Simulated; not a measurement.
# Sb3CuZr2, PBE: a self-consistent calculation at fixed positions

Program: an electronic-structure code (development build), plane waves with its own PAW datasets. The cell is a known structure type with other elements put in, at an estimated volume. It was generated, and needn't be a real material.

## Input

Lengths are in Å, energies in eV and positions fractional. Keys for the starting density, mixing and convergence are left out.

```yaml
crystal:
  lattice:
    - [3.833481, 0.0, 0.0]
    - [0.0, 3.833481, 0.0]
    - [0.0, 0.0, 8.401575]
  atoms:
    - { symbol: Sb, position: [0.5, 0.5, 0.0] }
    - { symbol: Cu, position: [0.0, 0.0, 0.0] }
    - { symbol: Zr, position: [0.0, 0.5, 0.734] }
    - { symbol: Zr, position: [0.5, 0.0, 0.266] }
    - { symbol: Sb, position: [0.0, 0.5, 0.382] }
    - { symbol: Sb, position: [0.5, 0.0, 0.618] }
kpoints:
  mp_grid: { grid: [5, 5, 2], shift: [0.5, 0.5, 0.5] }
magnetization:
  spin_polarized: false
scf:
  occupations: { method: fermi_dirac }
  lower_state_search: "off"
hamiltonian:
  pseudopotentials: { kind: paw }
  xc: pbe
basis:
  ecutwfc: 420
```

## Result

- Free energy: -34448.9082 eV per cell, -5741.4847 eV per atom (its zero depends on the PAW datasets)
- Energy extrapolated to zero smearing: -34448.8586 eV per cell
- Valence electrons: 88
- k-points at the start of the run: 6
- Spin: not polarised

Electrons near each atom are the smooth valence density's integral over a sphere (radii in Å: Sb 1.40, Cu 1.40, Zr 1.40). The spheres may overlap, only waves up to 11 Å⁻¹ are summed, and the values aren't ionic charges.

| Atom | Electrons |
|---|---|
| Sb 1 | 13.33 |
| Cu 2 | 18.59 |
| Zr 3 | 10.14 |
| Zr 4 | 10.14 |
| Sb 5 | 13.34 |
| Sb 6 | 13.34 |

Long-wave Fourier components of the smooth valence density, as its integral over the cell times exp(-iG·r), in electrons:

| h k l | d, Å | Re | Im |
|---|---|---|---|
| 0 0 1 | 8.402 | 9.52 | 0.00 |
| 0 0 2 | 4.201 | 13.6 | 0.00 |
| 0 1 0 | 3.833 | 5.34 | 0.00 |
| 1 0 0 | 3.833 | 5.34 | 0.00 |
| 0 1 1 | 3.488 | 5.50 | -0.30 |
| 0 1 -1 | 3.488 | 5.50 | 0.30 |
| 1 0 1 | 3.488 | 5.50 | 0.30 |
| 1 0 -1 | 3.488 | 5.50 | -0.30 |
| 0 1 2 | 2.832 | 5.73 | -14.6 |
| 0 1 -2 | 2.832 | 5.73 | 14.6 |
| 1 0 2 | 2.832 | 5.73 | 14.6 |
| 1 0 -2 | 2.832 | 5.73 | -14.6 |
| 0 0 3 | 2.800 | 36.0 | 0.00 |
| 1 1 0 | 2.711 | -4.60 | 0.00 |

This state isn't known to be the ground state.
